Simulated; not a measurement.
# C4Dy3Ge4, PBE: a self-consistent calculation at fixed positions

Program: an electronic-structure code (development build), plane waves with its own PAW datasets. The cell is disordered. It was generated, and needn't be a real material.

## Input

Lengths are in Å, energies in eV and positions fractional. Keys for the starting density, mixing and convergence are left out.

```yaml
crystal:
  lattice:
    - [5.76346, -0.604369, 0.253641]
    - [0.587452, 5.528412, -0.326604]
    - [-1.347208, -0.148337, 5.861529]
  atoms:
    - { symbol: C, position: [0.390903, 0.037474, 0.522106] }
    - { symbol: C, position: [0.873987, 0.887381, 0.926173] }
    - { symbol: C, position: [0.917926, 0.975147, 0.320827] }
    - { symbol: C, position: [0.6956, 0.754353, 0.112178] }
    - { symbol: Dy, position: [0.708159, 0.676721, 0.531158] }
    - { symbol: Dy, position: [0.255936, 0.757608, 0.151819] }
    - { symbol: Ge, position: [0.051808, 0.338256, 0.420849] }
    - { symbol: Ge, position: [0.51124, 0.978396, 0.86826] }
    - { symbol: Dy, position: [0.858114, 0.347823, 0.952206] }
    - { symbol: Ge, position: [0.388553, 0.386981, 0.717387] }
    - { symbol: Ge, position: [0.103158, 0.995093, 0.702284] }
kpoints:
  mp_grid: { grid: [3, 3, 3], shift: [0.5, 0.5, 0.5] }
magnetization:
  spin_polarized: false
scf:
  occupations: { method: fermi_dirac }
  lower_state_search: "off"
hamiltonian:
  pseudopotentials: { kind: paw }
  xc: pbe
basis:
  ecutwfc: 420
```

## Result

- Free energy: -49980.4479 eV per cell, -4543.6771 eV per atom (its zero depends on the PAW datasets)
- Energy extrapolated to zero smearing: -49979.3929 eV per cell
- Valence electrons: 132
- k-points at the start of the run: 14
- Spin: not polarised

Electrons near each atom are the smooth valence density's integral over a sphere (radii in Å: C 1.06, Dy 1.40, Ge 1.40). The spheres may overlap, only waves up to 11 Å⁻¹ are summed, and the values aren't ionic charges.

| Atom | Electrons |
|---|---|
| C 1 | 3.58 |
| C 2 | 3.66 |
| C 3 | 3.43 |
| C 4 | 3.53 |
| Dy 5 | 18.05 |
| Dy 6 | 18.00 |
| Ge 7 | 13.08 |
| Ge 8 | 13.44 |
| Dy 9 | 18.02 |
| Ge 10 | 13.16 |
| Ge 11 | 13.28 |

Long-wave Fourier components of the smooth valence density, as its integral over the cell times exp(-iG·r), in electrons:

| h k l | d, Å | Re | Im |
|---|---|---|---|
| 0 0 1 | 5.887 | 1.63 | 18.3 |
| 1 0 0 | 5.707 | 7.02 | -0.50 |
| 0 1 0 | 5.537 | 1.60 | 7.27 |
| 1 0 -1 | 4.521 | 2.55 | 12.7 |
| 0 1 -1 | 4.268 | -8.65 | -8.82 |
| 1 -1 0 | 4.015 | -2.37 | 3.73 |
| 1 1 0 | 3.934 | -3.99 | -26.1 |
| 0 1 1 | 3.833 | 23.1 | 6.21 |
| 1 0 1 | 3.775 | -7.65 | -10.8 |
| 1 1 -1 | 3.621 | 21.8 | 9.62 |
| 1 -1 -1 | 3.393 | -49.9 | -18.1 |
| 1 -1 1 | 3.245 | -26.8 | 18.5 |
| 1 1 1 | 3.006 | 15.0 | -3.47 |
| 0 0 2 | 2.943 | 7.99 | -0.26 |

This state isn't known to be the ground state.
